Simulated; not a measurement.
# Ge2Pr2Zn2, PBE: a self-consistent calculation at fixed positions

Program: an electronic-structure code (development build), plane waves with its own PAW datasets. The cell is a known structure type with other elements put in, then strained and with its atoms displaced. It was generated, and needn't be a real material.

## Input

Lengths are in Å, energies in eV and positions fractional. Keys for the starting density, mixing and convergence are left out.

```yaml
crystal:
  lattice:
    - [4.492936, 0.041652, 0.022863]
    - [-2.210396, 3.822372, -0.073171]
    - [0.049528, -0.154434, 9.119312]
  atoms:
    - { symbol: Ge, position: [0.376491, 0.663823, 0.236088] }
    - { symbol: Ge, position: [0.659807, 0.415791, 0.747738] }
    - { symbol: Pr, position: [0.046107, 0.05347, 0.00874] }
    - { symbol: Pr, position: [0.983712, 0.970809, 0.512222] }
    - { symbol: Zn, position: [0.343188, 0.6669, 0.736898] }
    - { symbol: Zn, position: [0.646557, 0.289394, 0.257208] }
kpoints:
  mp_grid: { grid: [5, 5, 2], shift: [0.5, 0.5, 0.0] }
magnetization:
  spin_polarized: false
scf:
  occupations: { method: gaussian, width: 0.084 }
  lower_state_search: "off"
hamiltonian:
  pseudopotentials: { kind: paw }
  xc: pbe
basis:
  ecutwfc: 420
```

## Result

- Free energy: -29097.5907 eV per cell, -4849.5985 eV per atom (its zero depends on the PAW datasets)
- Energy extrapolated to zero smearing: -29097.5126 eV per cell
- Valence electrons: 78
- k-points at the start of the run: 26
- Spin: not polarised

Electrons near each atom are the smooth valence density's integral over a sphere (radii in Å: Ge 1.40, Pr 1.40, Zn 1.40). The spheres may overlap, only waves up to 11 Å⁻¹ are summed, and the values aren't ionic charges.

| Atom | Electrons |
|---|---|
| Ge 1 | 12.91 |
| Ge 2 | 12.99 |
| Pr 3 | 10.29 |
| Pr 4 | 10.30 |
| Zn 5 | 11.35 |
| Zn 6 | 11.27 |

Long-wave Fourier components of the smooth valence density, as the integral over the cell of the density times exp(-iG·r), in electrons:

| h k l | d, Å | Re | Im |
|---|---|---|---|
| 0 0 1 | 9.115 | -0.48 | 0.28 |
| 0 0 2 | 4.558 | -26.1 | -5.43 |
| 1 0 0 | 3.910 | -10.2 | -0.14 |
| 1 -1 0 | 3.846 | 2.54 | 0.51 |
| 0 1 0 | 3.841 | -7.97 | 1.81 |
| 1 0 -1 | 3.603 | 1.45 | -5.71 |
| 1 0 1 | 3.584 | -1.75 | -0.66 |
| 0 1 -1 | 3.582 | 2.55 | 2.92 |
| 1 -1 1 | 3.577 | 6.06 | 6.27 |
| 1 -1 -1 | 3.511 | -5.17 | -3.09 |
| 0 1 1 | 3.498 | -2.79 | -8.69 |
| 0 0 3 | 3.038 | 1.17 | 0.22 |
| 0 1 -2 | 2.986 | 26.7 | -3.39 |
| 1 0 -2 | 2.978 | 35.0 | -2.45 |

This state isn't known to be the ground state. Spin polarisation was switched off, and a magnetic state may lie much lower.
